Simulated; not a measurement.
# CaCN2Cu, r2SCAN0: a self-consistent calculation at fixed positions

Program: an electronic-structure code (development build), plane waves with its own PAW datasets. The cell is a crystal's, with a point defect. It was generated, and needn't be a real material.

## Input

Lengths are in Å, energies in eV and positions fractional. Keys for the starting density, mixing and convergence are left out.

```yaml
crystal:
  lattice:
    - [0.029735, -2.150671, 3.501198]
    - [1.359481, -1.629522, -3.484892]
    - [4.490728, 1.645655, 3.545852]
  atoms:
    - { symbol: Ca, position: [0.990534, 0.989726, 0.004386] }
    - { symbol: C, position: [0.495971, 0.517451, 0.501721] }
    - { symbol: "N", position: [0.589703, 0.412692, 0.243709] }
    - { symbol: "N", position: [0.418739, 0.573115, 0.744308] }
    - { symbol: Cu, position: [0.261397, 0.743727, 0.408927], spin: 1.0 }
kpoints:
  mp_grid: { grid: [3, 3, 2], shift: [0, 0, 0] }
magnetization:
  spin_polarized: true
scf:
  occupations: { method: fermi_dirac, width: 0.1488 }
hamiltonian:
  pseudopotentials: { kind: paw }
  xc: r2scan0
basis:
  ecutwfc: 500
```

## Result

The hybrid ran on the mesh above. Its free energy and density were then corrected to a 5×5×4 mesh, by adding the change that an r2SCAN run showed between the two meshes.

- Free energy: -9470.3398 eV per cell, -1894.0680 eV per atom (its zero depends on the PAW datasets)
- Valence electrons: 43
- k-points at the start of the run: 10
- Spin: collinear
- Total spin moment of the cell: about 0.6 μB

Electrons near each atom are the smooth valence density's integral over a sphere (radii in Å: Ca 1.40, C 1.06, N 1.02, Cu 1.40). The spheres may overlap, only waves up to 11 Å⁻¹ are summed, and the values aren't ionic charges. The spin moments are the program's own, from other spheres that don't overlap.

| Atom | Electrons | Spin moment, μB |
|---|---|---|
| Ca 1 | 8.30 | 0.02 |
| C 2 | 4.57 | 0.00 |
| N 3 | 5.02 | 0.06 |
| N 4 | 5.08 | 0.03 |
| Cu 5 | 18.58 | 0.02 |

Long-wave Fourier components of the smooth valence density, as its integral over the cell times exp(-iG·r), in electrons:

| h k l | d, Å | Re | Im |
|---|---|---|---|
| 0 0 1 | 5.396 | -9.94 | -9.53 |
| 1 -1 1 | 3.500 | 11.2 | 6.59 |
| 1 0 0 | 3.430 | -3.84 | -14.9 |
| 0 1 0 | 3.406 | -3.40 | 15.8 |
| 1 0 1 | 3.242 | 4.64 | 13.5 |
| 1 -1 0 | 3.231 | -3.23 | 1.77 |
| 0 1 -1 | 3.223 | 3.92 | -12.6 |
| 1 -1 2 | 2.710 | -3.47 | -12.1 |
| 0 0 2 | 2.698 | 6.36 | 11.8 |
| 1 0 -1 | 2.639 | 11.8 | 11.7 |
| 0 1 1 | 2.628 | 11.6 | -11.5 |
| 1 0 2 | 2.397 | 19.2 | -6.00 |
| 0 1 -2 | 2.390 | 19.4 | 6.39 |
| 1 -1 -1 | 2.366 | 17.6 | -8.87 |

This state isn't known to be the ground state.
